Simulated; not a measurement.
# F6Na2Ni2, r2SCAN +U: a self-consistent calculation at fixed positions

Program: an electronic-structure code (development build), plane waves with its own PAW datasets. The cell is a slab in vacuum. It was generated, and needn't be a real material.

## Input

Lengths are in Å, energies in eV and positions fractional. Keys for the starting density, mixing and convergence are left out.

```yaml
crystal:
  lattice:
    - [7.471798, 0.0, 0.0]
    - [-0.124121, -5.319866, 0.0]
    - [0.0, 0.0, 19.30724627]
  atoms:
    - { symbol: F, position: [0.752835, 0.232168, 0.48988291] }
    - { symbol: F, position: [0.255192, 0.955446, 0.50869163] }
    - { symbol: F, position: [0.935525, 0.779917, 0.44024921] }
    - { symbol: F, position: [0.449954, 0.394934, 0.55805051] }
    - { symbol: F, position: [0.051769, 0.38771, 0.55975079] }
    - { symbol: F, position: [0.55755, 0.78449, 0.44496092] }
    - { symbol: Na, position: [0.754084, 0.636191, 0.54360478] }
    - { symbol: Na, position: [0.251581, 0.558333, 0.45977268] }
    - { symbol: Ni, position: [0.006574, 0.088192, 0.50207238], spin: 2.0 }
    - { symbol: Ni, position: [0.502058, 0.096241, 0.49942295], spin: -2.0 }
kpoints:
  mp_grid: { grid: [3, 4, 1], shift: [0.5, 0.5, 0.0] }
magnetization:
  spin_polarized: true
scf:
  occupations: { method: fermi_dirac }
hamiltonian:
  pseudopotentials: { kind: paw }
  xc: r2scan
  hubbard:
    projectors: all-electron-ortho-atomic
    sites: [{ species: Ni, l: d, u: 4.28, j: 0.63 }]
efield:
  axis: 3
  dipole_correction: true
  amplitude: -0.131
basis:
  ecutwfc: 500
```

## Result

- Free energy: -19528.3019 eV per cell, -1952.8302 eV per atom (its zero depends on the PAW datasets)
- Energy extrapolated to zero smearing: -19528.3019 eV per cell
- Valence electrons: 96
- k-points at the start of the run: 6
- Spin: collinear
- Total spin moment of the cell: about 0.0 μB

Electrons near each atom are the smooth valence density's integral over a sphere (radii in Å: F 0.96, Na 1.40, Ni 1.38). The spheres may overlap, only waves up to 11 Å⁻¹ are summed, and the values aren't ionic charges. The spin moments are the program's own, from other spheres that don't overlap.

| Atom | Electrons | Spin moment, μB |
|---|---|---|
| F 1 | 6.72 | 0.00 |
| F 2 | 6.74 | 0.00 |
| F 3 | 6.66 | 0.04 |
| F 4 | 6.69 | -0.04 |
| F 5 | 6.69 | 0.04 |
| F 6 | 6.68 | -0.04 |
| Na 7 | 8.16 | 0.00 |
| Na 8 | 8.16 | 0.00 |
| Ni 9 | 17.07 | 1.75 |
| Ni 10 | 17.19 | -1.75 |

Long-wave Fourier components of the smooth valence density, as the integral over the cell of the density times exp(-iG·r), in electrons:

| h k l | d, Å | Re | Im |
|---|---|---|---|
| 0 0 1 | 19.307 | -92.8 | 0.41 |
| 0 0 2 | 9.654 | 83.6 | -0.72 |
| 1 0 0 | 7.470 | -0.14 | 0.39 |
| 1 0 1 | 6.967 | 0.46 | -0.06 |
| 1 0 -1 | 6.967 | 0.00 | -0.53 |
| 0 0 3 | 6.436 | -70.0 | 0.85 |
| 1 0 2 | 5.908 | -0.68 | -0.45 |
| 1 0 -2 | 5.908 | -0.26 | 0.54 |
| 0 1 0 | 5.320 | 13.5 | -8.71 |
| 0 1 1 | 5.129 | -7.80 | 5.28 |
| 0 1 -1 | 5.129 | -20.8 | 13.1 |
| 1 0 3 | 4.876 | 0.54 | 1.13 |
| 1 0 -3 | 4.876 | 1.00 | -0.47 |
| 0 0 4 | 4.827 | 54.3 | -0.78 |

This state isn't known to be the ground state.
